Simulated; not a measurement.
# Li2PbCd, HSE06: a self-consistent calculation at fixed positions

Program: an electronic-structure code (development build), plane waves with its own PAW datasets. The cell is strained, with displaced atoms. It was generated, and needn't be a real material.

## Input

Lengths are in Å, energies in eV and positions fractional. Keys for the starting density, mixing and convergence are left out.

```yaml
crystal:
  lattice:
    - [0.019015, 3.404806, 3.441274]
    - [3.457421, -0.075218, 3.535507]
    - [3.379596, 3.421214, 0.002607]
  atoms:
    - { symbol: Li, position: [0.286832, 0.214562, 0.260059] }
    - { symbol: Pb, position: [0.986691, 0.012457, 0.010465] }
    - { symbol: Cd, position: [0.760955, 0.732836, 0.756941] }
    - { symbol: Li, position: [0.507322, 0.4815, 0.512105] }
kpoints:
  mp_grid: { grid: [3, 3, 3], shift: [0, 0, 0] }
magnetization:
  spin_polarized: false
scf:
  occupations: { method: gaussian, width: 0.019 }
hamiltonian:
  pseudopotentials: { kind: paw }
  xc: hse06
basis:
  ecutwfc: 420
```

## Result

The hybrid ran on the mesh above. Its free energy and density were then corrected to a 5×5×5 mesh, by adding the change that a PBE run showed between the two meshes.

- Free energy: -20578.7318 eV per cell, -5144.6830 eV per atom (its zero depends on the PAW datasets)
- Valence electrons: 40
- k-points at the start of the run: 14
- Spin: not polarised

Electrons near each atom are the smooth valence density's integral over a sphere (radii in Å: Li 1.40, Pb 1.40, Cd 1.40). The spheres may overlap, only waves up to 11 Å⁻¹ are summed, and the values aren't ionic charges.

| Atom | Electrons |
|---|---|
| Li 1 | 2.60 |
| Pb 2 | 12.15 |
| Cd 3 | 18.75 |
| Li 4 | 2.51 |

Long-wave Fourier components of the smooth valence density, as its integral over the cell times exp(-iG·r), in electrons:

| h k l | d, Å | Re | Im |
|---|---|---|---|
| 0 1 0 | 4.077 | 6.42 | 12.7 |
| 1 1 1 | 3.961 | 7.55 | -14.2 |
| 0 0 1 | 3.955 | 8.02 | 13.1 |
| 1 0 0 | 3.932 | 7.98 | 14.4 |
| 1 1 0 | 3.485 | -6.08 | -0.36 |
| 1 0 1 | 3.449 | -5.91 | 2.15 |
| 0 1 1 | 3.408 | -6.11 | -2.40 |
| 0 1 -1 | 2.484 | 20.6 | 2.46 |
| 1 2 1 | 2.471 | 20.6 | 0.81 |
| 1 -1 0 | 2.445 | 20.0 | -2.08 |
| 2 1 1 | 2.420 | 20.1 | -1.27 |
| 1 1 2 | 2.404 | 20.0 | -1.60 |
| 1 0 -1 | 2.403 | 20.0 | 0.32 |
| 1 2 0 | 2.131 | 4.32 | -8.96 |

This state isn't known to be the ground state.
